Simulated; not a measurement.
# F6YCsNa, PBE: a self-consistent calculation at fixed positions

Program: an electronic-structure code (development build), plane waves with its own PAW datasets. The cell is a crystal's, with a point defect. It was generated, and needn't be a real material.

## Input

Lengths are in Å, energies in eV and positions fractional. Keys for the starting density, mixing and convergence are left out.

```yaml
crystal:
  lattice:
    - [-0.15084, 4.415851, 4.513986]
    - [4.65147, -0.206799, 4.569945]
    - [4.681859, 4.502199, -0.237188]
  atoms:
    - { symbol: F, position: [0.737931, 0.254102, 0.2537] }
    - { symbol: F, position: [0.257091, 0.749634, 0.251151] }
    - { symbol: F, position: [0.243718, 0.75106, 0.760784] }
    - { symbol: F, position: [0.749783, 0.246004, 0.74763] }
    - { symbol: F, position: [0.245432, 0.254893, 0.74269] }
    - { symbol: F, position: [0.757035, 0.747895, 0.243608] }
    - { symbol: "Y", position: [0.996147, 0.996422, 0.004939] }
    - { symbol: Cs, position: [0.243788, 0.257183, 0.247722] }
    - { symbol: Na, position: [0.49587, 0.501414, 0.50793] }
kpoints:
  mp_grid: { grid: [4, 4, 3], shift: [0.5, 0.5, 0.0] }
magnetization:
  spin_polarized: false
scf:
  occupations: { method: fermi_dirac }
  lower_state_search: "off"
hamiltonian:
  pseudopotentials: { kind: paw }
  xc: pbe
basis:
  ecutwfc: 420
```

## Result

- Free energy: -15865.7203 eV per cell, -1762.8578 eV per atom (its zero depends on the PAW datasets)
- Energy extrapolated to zero smearing: -15865.5602 eV per cell
- Valence electrons: 71
- k-points at the start of the run: 24
- Spin: not polarised

Electrons near each atom are the smooth valence density's integral over a sphere (radii in Å: F 0.96, Y 1.40, Cs 1.40, Na 1.40). The spheres may overlap, only waves up to 11 Å⁻¹ are summed, and the values aren't ionic charges.

| Atom | Electrons |
|---|---|
| F 1 | 6.60 |
| F 2 | 6.63 |
| F 3 | 6.61 |
| F 4 | 6.62 |
| F 5 | 6.61 |
| F 6 | 6.63 |
| Y 7 | 8.68 |
| Cs 8 | 6.68 |
| Na 9 | 8.36 |

Long-wave Fourier components of the smooth valence density, as its integral over the cell times exp(-iG·r), in electrons:

| h k l | d, Å | Re | Im |
|---|---|---|---|
| 0 0 1 | 5.507 | 0.38 | -6.03 |
| 0 1 0 | 5.464 | -0.40 | -5.84 |
| 1 0 0 | 5.367 | 0.29 | -6.06 |
| 1 1 1 | 5.143 | 0.01 | 6.25 |
| 0 1 1 | 4.738 | 22.5 | 1.14 |
| 1 1 0 | 4.651 | 22.4 | 1.16 |
| 1 0 1 | 4.554 | 22.3 | 0.32 |
| 1 0 -1 | 3.387 | 4.95 | 0.04 |
| 0 1 -1 | 3.364 | 4.79 | 1.22 |
| 1 -1 0 | 3.330 | 4.75 | 0.11 |
| 1 2 1 | 3.255 | 4.57 | -0.04 |
| 1 1 2 | 3.239 | 4.53 | 0.81 |
| 2 1 1 | 3.154 | 4.32 | 1.03 |
| 1 1 -1 | 2.880 | -1.34 | -2.79 |

This state isn't known to be the ground state.
